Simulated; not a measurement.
# Sb2Tm6Fe, PBE: a self-consistent calculation at fixed positions

Program: an electronic-structure code (development build), plane waves with its own PAW datasets. The cell is disordered. It was generated, and needn't be a real material.

## Input

Lengths are in Å, energies in eV and positions fractional. Keys for the starting density, mixing and convergence are left out.

```yaml
crystal:
  lattice:
    - [6.553526, -1.013644, -1.435793]
    - [-1.777001, 5.881386, -0.666918]
    - [0.311754, 0.702929, 6.350088]
  atoms:
    - { symbol: Sb, position: [0.882871, 0.788296, 0.325047] }
    - { symbol: Sb, position: [0.117097, 0.788124, 0.703537] }
    - { symbol: Tm, position: [0.40884, 0.236671, 0.095954] }
    - { symbol: Tm, position: [0.55006, 0.781687, 0.559205] }
    - { symbol: Tm, position: [0.747025, 0.343023, 0.544685] }
    - { symbol: Tm, position: [0.223695, 0.239319, 0.528115] }
    - { symbol: Tm, position: [0.875418, 0.088945, 0.980558] }
    - { symbol: Tm, position: [0.201256, 0.629395, 0.120152] }
    - { symbol: Fe, position: [0.764981, 0.587004, 0.939535] }
kpoints:
  mp_grid: { grid: [3, 3, 3], shift: [0.0, 0.0, 0.5] }
magnetization:
  spin_polarized: false
scf:
  occupations: { method: fermi_dirac }
  lower_state_search: "off"
hamiltonian:
  pseudopotentials: { kind: paw }
  xc: pbe
basis:
  ecutwfc: 420
```

## Result

- Free energy: -94916.7715 eV per cell, -10546.3079 eV per atom (its zero depends on the PAW datasets)
- Energy extrapolated to zero smearing: -94915.6884 eV per cell
- Valence electrons: 184
- k-points at the start of the run: 14
- Spin: not polarised

Electrons near each atom are the smooth valence density's integral over a sphere (radii in Å: Sb 1.40, Tm 1.40, Fe 1.40). The spheres may overlap, only waves up to 11 Å⁻¹ are summed, and the values aren't ionic charges.

| Atom | Electrons |
|---|---|
| Sb 1 | 13.42 |
| Sb 2 | 13.30 |
| Tm 3 | 20.94 |
| Tm 4 | 21.01 |
| Tm 5 | 21.02 |
| Tm 6 | 20.99 |
| Tm 7 | 20.96 |
| Tm 8 | 20.98 |
| Fe 9 | 15.51 |

Long-wave Fourier components of the smooth valence density, as its integral over the cell times exp(-iG·r), in electrons:

| h k l | d, Å | Re | Im |
|---|---|---|---|
| 0 0 1 | 6.263 | -2.86 | -0.14 |
| 1 0 0 | 6.098 | 7.51 | 5.06 |
| 0 1 0 | 5.645 | -7.29 | -1.28 |
| 1 -1 0 | 5.373 | 12.4 | -9.84 |
| 1 0 -1 | 4.893 | 28.5 | -4.06 |
| 0 1 -1 | 4.412 | 2.59 | -5.10 |
| 1 -1 -1 | 4.263 | -1.93 | 0.54 |
| 0 1 1 | 4.004 | -2.35 | 3.73 |
| 1 0 1 | 3.984 | -1.40 | -0.47 |
| 1 -1 1 | 3.915 | -5.03 | -8.17 |
| 1 1 0 | 3.494 | -0.01 | 8.62 |
| 1 1 -1 | 3.310 | -14.7 | 27.3 |
| 2 -1 0 | 3.303 | -2.04 | -3.54 |
| 2 -1 -1 | 3.139 | -44.7 | 83.8 |

This state isn't known to be the ground state.
